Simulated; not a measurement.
# Ba5S8Tl, r2SCAN: a self-consistent calculation at fixed positions

Program: an electronic-structure code (development build), plane waves with its own PAW datasets. The cell is disordered. It was generated, and needn't be a real material.

## Input

Lengths are in Å, energies in eV and positions fractional. Keys for the starting density, mixing and convergence are left out.

```yaml
crystal:
  lattice:
    - [7.644753, -0.0407, 0.929559]
    - [-0.057932, 6.6738, -0.184753]
    - [-1.174128, -0.441906, 8.017121]
  atoms:
    - { symbol: Ba, position: [0.988362, 0.470673, 0.661253] }
    - { symbol: Ba, position: [0.959619, 0.620105, 0.223365] }
    - { symbol: Ba, position: [0.206739, 0.041628, 0.453832] }
    - { symbol: Ba, position: [0.540015, 0.172572, 0.776699] }
    - { symbol: S, position: [0.790132, 0.228107, 0.071572] }
    - { symbol: S, position: [0.800498, 0.867676, 0.577031] }
    - { symbol: S, position: [0.052631, 0.045067, 0.1001] }
    - { symbol: S, position: [0.718888, 0.57855, 0.909158] }
    - { symbol: Ba, position: [0.469455, 0.706016, 0.175382] }
    - { symbol: S, position: [0.3952, 0.183956, 0.138546] }
    - { symbol: S, position: [0.375189, 0.576569, 0.5723] }
    - { symbol: S, position: [0.163937, 0.769773, 0.924753] }
    - { symbol: S, position: [0.931655, 0.058539, 0.821591] }
    - { symbol: Tl, position: [0.669198, 0.201967, 0.377834] }
kpoints:
  mp_grid: { grid: [3, 3, 3], shift: [0.5, 0.0, 0.0] }
magnetization:
  spin_polarized: false
scf:
  occupations: { method: fermi_dirac, width: 0.0892 }
  lower_state_search: "off"
hamiltonian:
  pseudopotentials: { kind: paw }
  xc: r2scan
basis:
  ecutwfc: 500
```

## Result

- Free energy: -48540.3220 eV per cell, -3467.1659 eV per atom (its zero depends on the PAW datasets)
- Energy extrapolated to zero smearing: -48540.2533 eV per cell
- Valence electrons: 111
- k-points at the start of the run: 14
- Spin: not polarised

Electrons near each atom are the smooth valence density's integral over a sphere (radii in Å: Ba 1.40, S 1.32, Tl 1.40). The spheres may overlap, only waves up to 11 Å⁻¹ are summed, and the values aren't ionic charges.

| Atom | Electrons |
|---|---|
| Ba 1 | 7.39 |
| Ba 2 | 7.38 |
| Ba 3 | 7.36 |
| Ba 4 | 7.36 |
| S 5 | 5.29 |
| S 6 | 5.20 |
| S 7 | 5.26 |
| S 8 | 5.29 |
| Ba 9 | 7.35 |
| S 10 | 5.24 |
| S 11 | 5.14 |
| S 12 | 5.24 |
| S 13 | 5.24 |
| Tl 14 | 11.32 |

Long-wave Fourier components of the smooth valence density, as its integral over the cell times exp(-iG·r), in electrons:

| h k l | d, Å | Re | Im |
|---|---|---|---|
| 0 0 1 | 8.086 | 0.66 | -5.15 |
| 1 0 0 | 7.697 | 3.04 | 9.86 |
| 0 1 0 | 6.654 | 6.26 | -7.39 |
| 1 0 -1 | 5.648 | 4.04 | -4.64 |
| 1 0 1 | 5.505 | 1.13 | 5.87 |
| 0 1 -1 | 5.355 | 0.24 | 7.44 |
| 1 -1 0 | 5.082 | -10.8 | -10.6 |
| 1 1 0 | 4.987 | 10.4 | 5.22 |
| 0 1 1 | 4.945 | -1.96 | 1.26 |
| 1 1 -1 | 4.399 | 8.39 | -3.84 |
| 1 -1 1 | 4.393 | -1.41 | -0.87 |
| 1 -1 -1 | 4.218 | 6.07 | -6.43 |
| 1 1 1 | 4.105 | 0.47 | -9.74 |
| 0 0 2 | 4.043 | -1.32 | -4.27 |

This state isn't known to be the ground state.
